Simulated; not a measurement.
# Sc2Si2O7, r2SCAN: a self-consistent calculation at fixed positions

Program: an electronic-structure code (development build), plane waves with its own PAW datasets. The cell matches entry 1011147 of the Crystallography Open Database, at 0.991 times its volume per atom.

## Input

Lengths are in Å, energies in eV and positions fractional. Keys for the starting density, mixing and convergence are left out.

```yaml
crystal:
  lattice:
    - [3.270569, 4.277665, 0.0]
    - [3.270569, -4.277665, 0.0]
    - [1.073644, 0.0, -4.602808]
  atoms:
    - { symbol: Sc, position: [0.3, 0.7, 0.5] }
    - { symbol: Sc, position: [0.7, 0.3, 0.5] }
    - { symbol: Si, position: [0.222, 0.222, 0.064] }
    - { symbol: Si, position: [0.778, 0.778, 0.936] }
    - { symbol: O, position: [0.0, 0.0, 0.0] }
    - { symbol: O, position: [0.403, 0.403, 0.767] }
    - { symbol: O, position: [0.597, 0.597, 0.233] }
    - { symbol: O, position: [0.4, 0.1, 0.269] }
    - { symbol: O, position: [0.9, 0.6, 0.731] }
    - { symbol: O, position: [0.6, 0.9, 0.731] }
    - { symbol: O, position: [0.1, 0.4, 0.269] }
kpoints:
  mp_grid: { grid: [4, 4, 4], shift: [0.5, 0.5, 0.0] }
magnetization:
  spin_polarized: false
scf:
  occupations: { method: fermi_dirac }
  lower_state_search: "off"
hamiltonian:
  pseudopotentials: { kind: paw }
  xc: r2scan
basis:
  ecutwfc: 500
```

## Result

- Free energy: -9558.0930 eV per cell, -868.9175 eV per atom (its zero depends on the PAW datasets)
- Energy extrapolated to zero smearing: -9558.0930 eV per cell
- Valence electrons: 72
- k-points at the start of the run: 22
- Spin: not polarised

Electrons near each atom are the smooth valence density's integral over a sphere (radii in Å: Sc 1.40, Si 1.40, O 0.95). The spheres may overlap, only waves up to 11 Å⁻¹ are summed, and the values aren't ionic charges.

| Atom | Electrons |
|---|---|
| Sc 1 | 9.67 |
| Sc 2 | 9.67 |
| Si 3 | 7.52 |
| Si 4 | 7.52 |
| O 5 | 6.12 |
| O 6 | 5.92 |
| O 7 | 5.92 |
| O 8 | 5.87 |
| O 9 | 5.87 |
| O 10 | 5.87 |
| O 11 | 5.87 |

Long-wave Fourier components of the smooth valence density, as its integral over the cell times exp(-iG·r), in electrons:

| h k l | d, Å | Re | Im |
|---|---|---|---|
| 0 1 0 | 5.109 | -8.14 | 0.00 |
| 1 0 0 | 5.109 | -8.14 | 0.00 |
| 0 0 1 | 4.603 | -8.60 | 0.00 |
| 1 -1 0 | 4.278 | 0.45 | 0.00 |
| 0 1 1 | 3.779 | 1.91 | 0.00 |
| 1 0 1 | 3.779 | 1.91 | 0.00 |
| 1 1 0 | 3.185 | -0.08 | 0.00 |
| 0 1 -1 | 3.147 | 14.6 | 0.00 |
| 1 0 -1 | 3.147 | 14.6 | 0.00 |
| 1 -1 1 | 3.133 | 18.6 | 0.00 |
| 1 -1 -1 | 3.133 | 18.6 | 0.00 |
| 1 1 1 | 2.952 | -15.4 | 0.00 |
| 1 -2 0 | 2.603 | 6.51 | 0.00 |
| 2 -1 0 | 2.603 | 6.51 | 0.00 |

This state isn't known to be the ground state.
